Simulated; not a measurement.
# Ta2La3H6, r2SCAN: a self-consistent calculation at fixed positions

Program: an electronic-structure code (development build), plane waves with its own PAW datasets. The cell is a known structure type with other elements put in, then strained and with its atoms displaced. It was generated, and needn't be a real material.

## Input

Lengths are in Å, energies in eV and positions fractional. Keys for the starting density, mixing and convergence are left out.

```yaml
crystal:
  lattice:
    - [-0.006063, 4.08958, 0.007004]
    - [4.094211, -0.006063, -0.005344]
    - [2.05751, 2.02415, -10.232956]
  atoms:
    - { symbol: Ta, position: [0.424329, 0.39026, 0.206739] }
    - { symbol: Ta, position: [0.597729, 0.589082, 0.802661] }
    - { symbol: La, position: [0.023584, 0.968205, 0.995904] }
    - { symbol: La, position: [0.824054, 0.84022, 0.369964] }
    - { symbol: La, position: [0.192935, 0.159622, 0.63306] }
    - { symbol: H, position: [0.31552, 0.303939, 0.39353] }
    - { symbol: H, position: [0.714435, 0.705371, 0.607041] }
    - { symbol: H, position: [0.893822, 0.421874, 0.168113] }
    - { symbol: H, position: [0.407518, 0.920535, 0.190195] }
    - { symbol: H, position: [0.089484, 0.558413, 0.834164] }
    - { symbol: H, position: [0.595804, 0.071713, 0.826718] }
kpoints:
  mp_grid: { grid: [5, 5, 2], shift: [0.5, 0.5, 0.0] }
magnetization:
  spin_polarized: false
scf:
  occupations: { method: methfessel_paxton, width: 0.0671 }
  lower_state_search: "off"
hamiltonian:
  pseudopotentials: { kind: paw }
  xc: r2scan
basis:
  ecutwfc: 500
```

## Result

- Free energy: -38778.9433 eV per cell, -3525.3585 eV per atom (its zero depends on the PAW datasets)
- Energy extrapolated to zero smearing: -38778.9428 eV per cell
- Valence electrons: 65
- k-points at the start of the run: 26
- Spin: not polarised

Electrons near each atom are the smooth valence density's integral over a sphere (radii in Å: Ta 1.40, La 1.40, H 0.66). The spheres may overlap, only waves up to 11 Å⁻¹ are summed, and the values aren't ionic charges.

| Atom | Electrons |
|---|---|
| Ta 1 | 11.17 |
| Ta 2 | 11.13 |
| La 3 | 8.18 |
| La 4 | 8.25 |
| La 5 | 8.23 |
| H 6 | 0.66 |
| H 7 | 0.65 |
| H 8 | 0.67 |
| H 9 | 0.66 |
| H 10 | 0.66 |
| H 11 | 0.66 |

Long-wave Fourier components of the smooth valence density, as its integral over the cell times exp(-iG·r), in electrons:

| h k l | d, Å | Re | Im |
|---|---|---|---|
| 0 0 1 | 10.234 | 4.00 | 0.12 |
| 0 0 2 | 5.117 | -12.1 | 1.55 |
| 0 1 1 | 4.017 | -5.79 | 0.72 |
| 1 0 0 | 4.013 | -4.84 | 0.07 |
| 0 1 0 | 4.013 | -2.42 | 0.22 |
| 1 0 1 | 4.008 | -2.74 | 0.49 |
| 0 1 2 | 3.515 | 2.25 | 1.50 |
| 1 0 -1 | 3.513 | 0.45 | -0.74 |
| 0 1 -1 | 3.506 | 1.06 | 1.22 |
| 1 0 2 | 3.502 | 3.52 | -0.80 |
| 0 0 3 | 3.411 | -1.04 | 1.45 |
| 0 1 3 | 2.899 | 21.7 | 0.80 |
| 1 0 -2 | 2.898 | 21.4 | -0.95 |
| 1 -1 0 | 2.898 | 22.0 | -3.44 |

This state isn't known to be the ground state.
